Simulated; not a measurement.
# Sr2F2Sb2S4, r2SCAN: a self-consistent calculation at fixed positions

Program: an electronic-structure code (development build), plane waves with its own PAW datasets. The cell is a known structure type with other elements put in, then strained and with its atoms displaced. It was generated, and needn't be a real material.

## Input

Lengths are in Å, energies in eV and positions fractional. Keys for the starting density, mixing and convergence are left out.

```yaml
crystal:
  lattice:
    - [3.912076, 0.028256, 0.008524]
    - [0.028256, 3.865594, 0.017937]
    - [0.028868, 0.060745, 13.335754]
  atoms:
    - { symbol: Sr, position: [0.259091, 0.249271, 0.098597] }
    - { symbol: Sr, position: [0.749133, 0.758291, 0.90305] }
    - { symbol: F, position: [0.747881, 0.242884, 0.997178] }
    - { symbol: F, position: [0.253549, 0.777836, 0.007261] }
    - { symbol: Sb, position: [0.261424, 0.254949, 0.628643] }
    - { symbol: Sb, position: [0.733861, 0.731129, 0.370539] }
    - { symbol: S, position: [0.236482, 0.240071, 0.379744] }
    - { symbol: S, position: [0.764715, 0.768409, 0.612411] }
    - { symbol: S, position: [0.271665, 0.257736, 0.815414] }
    - { symbol: S, position: [0.761628, 0.734433, 0.19284] }
kpoints:
  mp_grid: { grid: [5, 5, 2], shift: [0.0, 0.5, 0.5] }
magnetization:
  spin_polarized: false
scf:
  occupations: { method: fermi_dirac }
  lower_state_search: "off"
hamiltonian:
  pseudopotentials: { kind: paw }
  xc: r2scan
basis:
  ecutwfc: 500
```

## Result

- Free energy: -25363.9233 eV per cell, -2536.3923 eV per atom (its zero depends on the PAW datasets)
- Energy extrapolated to zero smearing: -25363.9152 eV per cell
- Valence electrons: 88
- k-points at the start of the run: 25
- Spin: not polarised

Electrons near each atom are the smooth valence density's integral over a sphere (radii in Å: Sr 1.40, F 0.96, Sb 1.40, S 1.32). The spheres may overlap, only waves up to 11 Å⁻¹ are summed, and the values aren't ionic charges.

| Atom | Electrons |
|---|---|
| Sr 1 | 8.19 |
| Sr 2 | 8.18 |
| F 3 | 6.82 |
| F 4 | 6.82 |
| Sb 5 | 12.89 |
| Sb 6 | 12.96 |
| S 7 | 5.29 |
| S 8 | 5.28 |
| S 9 | 5.41 |
| S 10 | 5.46 |

Long-wave Fourier components of the smooth valence density, as its integral over the cell times exp(-iG·r), in electrons:

| h k l | d, Å | Re | Im |
|---|---|---|---|
| 0 0 1 | 13.335 | 5.21 | -0.65 |
| 0 0 2 | 6.668 | 11.2 | 0.03 |
| 0 0 3 | 4.445 | 23.0 | 0.61 |
| 1 0 0 | 3.912 | -2.00 | 0.00 |
| 0 1 0 | 3.865 | 0.23 | -0.19 |
| 1 0 1 | 3.758 | 9.78 | -0.48 |
| 1 0 -1 | 3.749 | -9.52 | 0.12 |
| 0 1 1 | 3.721 | 12.3 | 0.78 |
| 0 1 -1 | 3.703 | -8.36 | -1.31 |
| 1 0 2 | 3.380 | -19.3 | -0.41 |
| 1 0 -2 | 3.368 | 19.1 | 0.59 |
| 0 1 2 | 3.357 | -15.7 | -0.76 |
| 0 0 4 | 3.334 | -21.1 | -1.26 |
| 0 1 -2 | 3.331 | 19.4 | 0.72 |

This state isn't known to be the ground state.
